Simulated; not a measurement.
# Sn2S2Ni3, PBE with spin-orbit coupling: a self-consistent calculation at fixed positions

Program: an electronic-structure code (development build), plane waves with its own PAW datasets. The cell matches entry 1524229 of the Crystallography Open Database, at 0.992 times its volume per atom.

## Input

Lengths are in Å, energies in eV and positions fractional. Keys for the starting density, mixing and convergence are left out.

```yaml
crystal:
  lattice:
    - [5.388593, 0.0, 0.0]
    - [2.638725, 4.698306, 0.0]
    - [2.638725, 1.544414, 4.437213]
  atoms:
    - { symbol: Sn, position: [0.5, 0.5, 0.5] }
    - { symbol: S, position: [0.215, 0.215, 0.215] }
    - { symbol: S, position: [0.785, 0.785, 0.785] }
    - { symbol: Sn, position: [0.0, 0.0, 0.0] }
    - { symbol: Ni, position: [0.0, 0.5, 0.5] }
    - { symbol: Ni, position: [0.5, 0.0, 0.5] }
    - { symbol: Ni, position: [0.5, 0.5, 0.0] }
kpoints:
  mp_grid: { grid: [4, 4, 4], shift: [0.0, 0.0, 0.0] }
magnetization:
  noncollinear: true
  spin_orbit: true
scf:
  occupations: { method: fermi_dirac, width: 0.0438 }
hamiltonian:
  pseudopotentials: { kind: paw_fr }
  xc: pbe
basis:
  ecutwfc: 420
```

## Result

- Free energy: -31379.4827 eV per cell, -4482.7832 eV per atom (its zero depends on the PAW datasets)
- Energy extrapolated to zero smearing: -31379.4643 eV per cell
- Valence electrons: 94
- k-points at the start of the run: 13
- Spin: spinor wavefunctions, with every site's spin moment under 0.01 μB

Electrons near each atom are the smooth valence density's integral over a sphere (radii in Å: Sn 1.40, S 1.32, Ni 1.38). The spheres may overlap, only waves up to 11 Å⁻¹ are summed, and the values aren't ionic charges.

| Atom | Electrons |
|---|---|
| Sn 1 | 12.27 |
| S 2 | 5.52 |
| S 3 | 5.52 |
| Sn 4 | 12.27 |
| Ni 5 | 18.03 |
| Ni 6 | 18.03 |
| Ni 7 | 18.03 |

Long-wave Fourier components of the smooth valence density, as its integral over the cell times exp(-iG·r), in electrons:

| h k l | d, Å | Re | Im |
|---|---|---|---|
| 0 1 0 | 4.437 | -13.9 | 0.00 |
| 0 0 1 | 4.437 | -13.9 | 0.00 |
| 1 0 0 | 4.437 | -13.9 | 0.00 |
| 1 1 1 | 4.377 | 41.9 | 0.00 |
| 0 1 1 | 3.829 | -2.09 | 0.00 |
| 1 0 1 | 3.829 | -2.09 | 0.00 |
| 1 1 0 | 3.829 | -2.09 | 0.00 |
| 0 1 -1 | 2.722 | 6.15 | 0.00 |
| 1 0 -1 | 2.722 | 6.15 | 0.00 |
| 1 -1 0 | 2.722 | 6.15 | 0.00 |
| 1 1 2 | 2.694 | 4.49 | 0.00 |
| 1 2 1 | 2.694 | 4.49 | 0.00 |
| 2 1 1 | 2.694 | 4.49 | 0.00 |
| 1 1 -1 | 2.320 | 35.7 | 0.00 |

This state isn't known to be the ground state.
